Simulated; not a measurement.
# Ti2Gd2Zn2, a composed functional: a self-consistent calculation at fixed positions

Program: an electronic-structure code (development build), plane waves with its own PAW datasets. The cell is a known structure type with other elements put in, at an estimated volume. It was generated, and needn't be a real material.

## Input

Lengths are in Å, energies in eV and positions fractional. Keys for the starting density, mixing and convergence are left out.

```yaml
crystal:
  lattice:
    - [3.976592, 0.0, 0.0]
    - [0.0, 3.976592, 0.0]
    - [0.0, 0.0, 7.508939]
  atoms:
    - { symbol: Ti, position: [0.75, 0.25, 0.0] }
    - { symbol: Ti, position: [0.25, 0.75, 0.0] }
    - { symbol: Gd, position: [0.25, 0.25, 0.651] }
    - { symbol: Gd, position: [0.75, 0.75, 0.349] }
    - { symbol: Zn, position: [0.25, 0.25, 0.244] }
    - { symbol: Zn, position: [0.75, 0.75, 0.756] }
kpoints:
  mp_grid: { grid: [3, 3, 1], shift: [0, 0, 0] }
magnetization:
  spin_polarized: false
scf:
  occupations: { method: fermi_dirac }
hamiltonian:
  pseudopotentials: { kind: paw }
  xc:
    exchange: hjs_pbesol
    correlation: pbesol
    exx: { coeff: 0.349, omega: 0.298 }
basis:
  ecutwfc: 420
```

## Result

The hybrid ran on the mesh above. Its free energy and density were then corrected to a 5×5×3 mesh, by adding the change that a PBEsol run showed between the two meshes.

- Free energy: -30076.5929 eV per cell, -5012.7655 eV per atom (its zero depends on the PAW datasets)
- Valence electrons: 84
- Spin: not polarised

Electrons near each atom are the smooth valence density's integral over a sphere (radii in Å: Ti 1.40, Gd 1.40, Zn 1.40). The spheres may overlap, only waves up to 11 Å⁻¹ are summed, and the values aren't ionic charges.

| Atom | Electrons |
|---|---|
| Ti 1 | 10.90 |
| Ti 2 | 10.90 |
| Gd 3 | 16.02 |
| Gd 4 | 16.02 |
| Zn 5 | 11.60 |
| Zn 6 | 11.60 |

Long-wave Fourier components of the smooth valence density, as its integral over the cell times exp(-iG·r), in electrons:

| h k l | d, Å | Re | Im |
|---|---|---|---|
| 0 0 1 | 7.509 | 3.85 | 0.00 |
| 0 0 2 | 3.755 | -10.1 | 0.00 |
| 0 1 1 | 3.514 | 1.10 | 0.00 |
| 0 1 -1 | 3.514 | -1.10 | 0.00 |
| 1 0 1 | 3.514 | 1.10 | 0.00 |
| 1 0 -1 | 3.514 | -1.10 | 0.00 |
| 1 1 0 | 2.812 | -22.8 | 0.00 |
| 1 -1 0 | 2.812 | 22.8 | 0.00 |
| 0 1 2 | 2.730 | -19.7 | 0.00 |
| 0 1 -2 | 2.730 | 19.7 | 0.00 |
| 1 0 2 | 2.730 | -19.7 | 0.00 |
| 1 0 -2 | 2.730 | 19.7 | 0.00 |
| 1 1 1 | 2.633 | 23.2 | 0.00 |
| 1 1 -1 | 2.633 | 23.2 | 0.00 |

A later search on this cell and these settings reached a lower state, so the state above isn't the ground state.
